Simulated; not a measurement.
# PtN, a composed functional: a self-consistent calculation at fixed positions

Program: an electronic-structure code (development build), plane waves with its own PAW datasets. The system is an isolated atom, molecule or cluster in a periodic box.

## Input

Lengths are in Å, energies in eV and positions fractional. Keys for the starting density, mixing and convergence are left out.

```yaml
crystal:
  lattice:
    - [11.546844, 0.0, 0.0]
    - [0.0, 9.721791, 0.0]
    - [0.0, 0.0, 8.646709]
  atoms:
    - { symbol: Pt, position: [0.641985537, 0.425579399, 0.522310775], spin: 2.0 }
    - { symbol: "N", position: [0.358014463, 0.574420601, 0.477689225], spin: -3.0 }
kpoints:
  mp_grid: { grid: [1, 1, 1], shift: [0, 0, 0] }
magnetization:
  spin_polarized: true
scf:
  occupations: { method: fermi_dirac }
hamiltonian:
  pseudopotentials: { kind: paw }
  xc:
    exchange: pbe
    correlation: pbe
    exx: { coeff: 0.125, omega: 0.293 }
basis:
  ecutwfc: 420
```

## Result

- Free energy: -12897.7585 eV per cell, -6448.8792 eV per atom (its zero depends on the PAW datasets)
- Valence electrons: 23
- k-points at the start of the run: 1
- Spin: collinear
- Total spin moment of the cell: about -1.0 μB

Electrons near each atom are the smooth valence density's integral over a sphere (radii in Å: Pt 1.40, N 1.02). The spheres may overlap, only waves up to 11 Å⁻¹ are summed, and the values aren't ionic charges. The spin moments are the program's own, from other spheres that don't overlap.

| Atom | Electrons | Spin moment, μB |
|---|---|---|
| Pt 1 | 16.46 | 1.54 |
| N 2 | 4.04 | -2.84 |

Long-wave Fourier components of the smooth valence density, as its integral over the cell times exp(-iG·r), in electrons:

| h k l | d, Å | Re | Im |
|---|---|---|---|
| 1 0 0 | 11.547 | -13.9 | 9.71 |
| 0 1 0 | 9.722 | -19.5 | -5.52 |
| 0 0 1 | 8.647 | -21.3 | 1.68 |
| 1 1 0 | 7.437 | 19.2 | -4.85 |
| 1 -1 0 | 7.437 | 4.43 | -11.6 |
| 1 0 1 | 6.921 | 10.7 | -9.98 |
| 1 0 -1 | 6.921 | 15.2 | -7.93 |
| 0 1 1 | 6.461 | 19.3 | 3.67 |
| 0 1 -1 | 6.461 | 16.8 | 6.52 |
| 2 0 0 | 5.773 | -4.20 | -10.9 |
| 1 1 1 | 5.638 | -16.7 | 5.88 |
| 1 1 -1 | 5.638 | -18.9 | 3.08 |
| 1 -1 1 | 5.638 | -1.42 | 11.0 |
| 1 -1 -1 | 5.638 | -6.81 | 10.4 |

This state isn't known to be the ground state.
